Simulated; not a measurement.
# Ni2O4Ag4, PBE +U: a self-consistent calculation at fixed positions

Program: an electronic-structure code (development build), plane waves with its own PAW datasets. The cell matches entry 1509682 of the Crystallography Open Database, at 0.981 times its volume per atom.

## Input

Lengths are in Å, energies in eV and positions fractional. Keys for the starting density, mixing and convergence are left out.

```yaml
crystal:
  lattice:
    - [5.01612603, 0.0, 0.0]
    - [0.0, 2.89603584, 0.0]
    - [1.67204863, 0.0, -7.97857924]
  atoms:
    - { symbol: Ni, position: [0.0, 0.0, 0.0] }
    - { symbol: Ni, position: [0.5, 0.5, 0.0] }
    - { symbol: O, position: [0.3894, 0.0, 0.8733] }
    - { symbol: O, position: [0.8894, 0.5, 0.8733] }
    - { symbol: O, position: [0.1106, 0.5, 0.1267] }
    - { symbol: O, position: [0.6106, 0.0, 0.1267] }
    - { symbol: Ag, position: [0.2911, 0.5, 0.64113] }
    - { symbol: Ag, position: [0.7911, 0.0, 0.64113] }
    - { symbol: Ag, position: [0.2089, 0.0, 0.35887] }
    - { symbol: Ag, position: [0.7089, 0.5, 0.35887] }
kpoints:
  mp_grid: { grid: [4, 6, 3], shift: [0.0, 0.0, 0.5] }
magnetization:
  spin_polarized: true
scf:
  occupations: { method: fermi_dirac, width: 0.0128 }
hamiltonian:
  pseudopotentials: { kind: paw }
  xc: pbe
  hubbard:
    projectors: all-electron-ortho-atomic
    sites: [{ species: Ni, l: d, u_eff: 6.64 }]
basis:
  ecutwfc: 420
```

## Result

- Free energy: -44300.5707 eV per cell, -4430.0571 eV per atom (its zero depends on the PAW datasets)
- Energy extrapolated to zero smearing: -44300.5693 eV per cell
- Valence electrons: 136
- k-points at the start of the run: 28
- Spin: collinear
- Total spin moment of the cell: about 2.2 μB

Electrons near each atom are the smooth valence density's integral over a sphere (radii in Å: Ni 1.38, O 0.95, Ag 1.40). The spheres may overlap, only waves up to 11 Å⁻¹ are summed, and the values aren't ionic charges. The spin moments are the program's own, from other spheres that don't overlap.

| Atom | Electrons | Spin moment, μB |
|---|---|---|
| Ni 1 | 18.43 | 1.38 |
| Ni 2 | 18.43 | 1.38 |
| O 3 | 5.65 | -0.16 |
| O 4 | 5.65 | -0.16 |
| O 5 | 5.65 | -0.16 |
| O 6 | 5.65 | -0.16 |
| Ag 7 | 18.07 | -0.02 |
| Ag 8 | 18.07 | -0.02 |
| Ag 9 | 18.07 | -0.02 |
| Ag 10 | 18.07 | -0.02 |

Long-wave Fourier components of the smooth valence density, as the integral over the cell of the density times exp(-iG·r), in electrons:

| h k l | d, Å | Re | Im |
|---|---|---|---|
| 0 0 1 | 7.979 | 5.40 | 0.00 |
| 0 0 2 | 3.989 | 17.9 | 0.00 |
| 0 0 3 | 2.659 | 53.9 | 0.00 |
| 2 0 1 | 2.494 | 22.8 | 0.00 |
| 1 1 0 | 2.494 | 23.7 | 0.00 |
| 1 -1 0 | 2.494 | 23.7 | 0.00 |
| 2 0 0 | 2.455 | -10.1 | 0.00 |
| 1 1 1 | 2.455 | -15.8 | 0.00 |
| 1 -1 1 | 2.455 | -15.8 | 0.00 |
| 2 0 2 | 2.313 | 35.5 | 0.00 |
| 1 1 -1 | 2.313 | 32.5 | 0.00 |
| 1 -1 -1 | 2.313 | 32.5 | 0.00 |
| 2 0 -1 | 2.222 | 69.7 | 0.00 |
| 1 1 2 | 2.222 | 66.0 | 0.00 |

This state isn't known to be the ground state.
